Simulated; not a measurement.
# Se6Zr2, CAM-B3LYP: a self-consistent calculation at fixed positions

Program: an electronic-structure code (development build), plane waves with its own PAW datasets. The cell is strained, with displaced atoms. It was generated, and needn't be a real material.

## Input

Lengths are in Å, energies in eV and positions fractional. Keys for the starting density, mixing and convergence are left out.

```yaml
crystal:
  lattice:
    - [5.40219, 0.015148, -0.033476]
    - [0.010556, 3.838099, -0.020358]
    - [-1.289663, -0.054046, 9.365044]
  atoms:
    - { symbol: Se, position: [0.882793, 0.726408, 0.174704] }
    - { symbol: Se, position: [0.094711, 0.27238, 0.830537] }
    - { symbol: Se, position: [0.44276, 0.761611, 0.176509] }
    - { symbol: Se, position: [0.515353, 0.222421, 0.816152] }
    - { symbol: Zr, position: [0.711475, 0.274664, 0.353603] }
    - { symbol: Zr, position: [0.263011, 0.706541, 0.674246] }
    - { symbol: Se, position: [0.766576, 0.78757, 0.548016] }
    - { symbol: Se, position: [0.256844, 0.245143, 0.460342] }
kpoints:
  mp_grid: { grid: [2, 3, 1], shift: [0, 0, 0] }
magnetization:
  spin_polarized: false
scf:
  occupations: { method: fermi_dirac, width: 0.0461 }
hamiltonian:
  pseudopotentials: { kind: paw }
  xc: cam_b3lyp
basis:
  ecutwfc: 420
```

## Result

The hybrid ran on the mesh above. Its free energy and density were then corrected to a 4×5×2 mesh, by adding the change that a BLYP run showed between the two meshes.

- Free energy: -41298.4176 eV per cell, -5162.3022 eV per atom (its zero depends on the PAW datasets)
- Valence electrons: 120
- k-points at the start of the run: 4
- Spin: not polarised

Electrons near each atom are the smooth valence density's integral over a sphere (radii in Å: Se 1.40, Zr 1.40). The spheres may overlap, only waves up to 11 Å⁻¹ are summed, and the values aren't ionic charges.

| Atom | Electrons |
|---|---|
| Se 1 | 15.07 |
| Se 2 | 15.21 |
| Se 3 | 15.05 |
| Se 4 | 15.23 |
| Zr 5 | 9.86 |
| Zr 6 | 10.02 |
| Se 7 | 15.27 |
| Se 8 | 15.21 |

Long-wave Fourier components of the smooth valence density, as its integral over the cell times exp(-iG·r), in electrons:

| h k l | d, Å | Re | Im |
|---|---|---|---|
| 0 0 1 | 9.357 | -13.7 | 1.80 |
| 1 0 0 | 5.347 | -7.13 | -2.37 |
| 1 0 -1 | 4.957 | -16.8 | -3.48 |
| 0 0 2 | 4.678 | -16.1 | -0.30 |
| 1 0 1 | 4.381 | 15.1 | -0.47 |
| 0 1 0 | 3.838 | -0.40 | -0.39 |
| 1 0 -2 | 3.799 | -2.52 | 3.08 |
| 0 1 -1 | 3.564 | -26.5 | 0.61 |
| 0 1 1 | 3.538 | 22.6 | 2.88 |
| 1 0 2 | 3.296 | 14.0 | 1.36 |
| 1 1 0 | 3.124 | -23.8 | 4.83 |
| 0 0 3 | 3.119 | -46.8 | -2.35 |
| 1 -1 0 | 3.112 | 14.7 | 0.55 |
| 1 1 -1 | 3.048 | 16.0 | -3.21 |

This state isn't known to be the ground state.
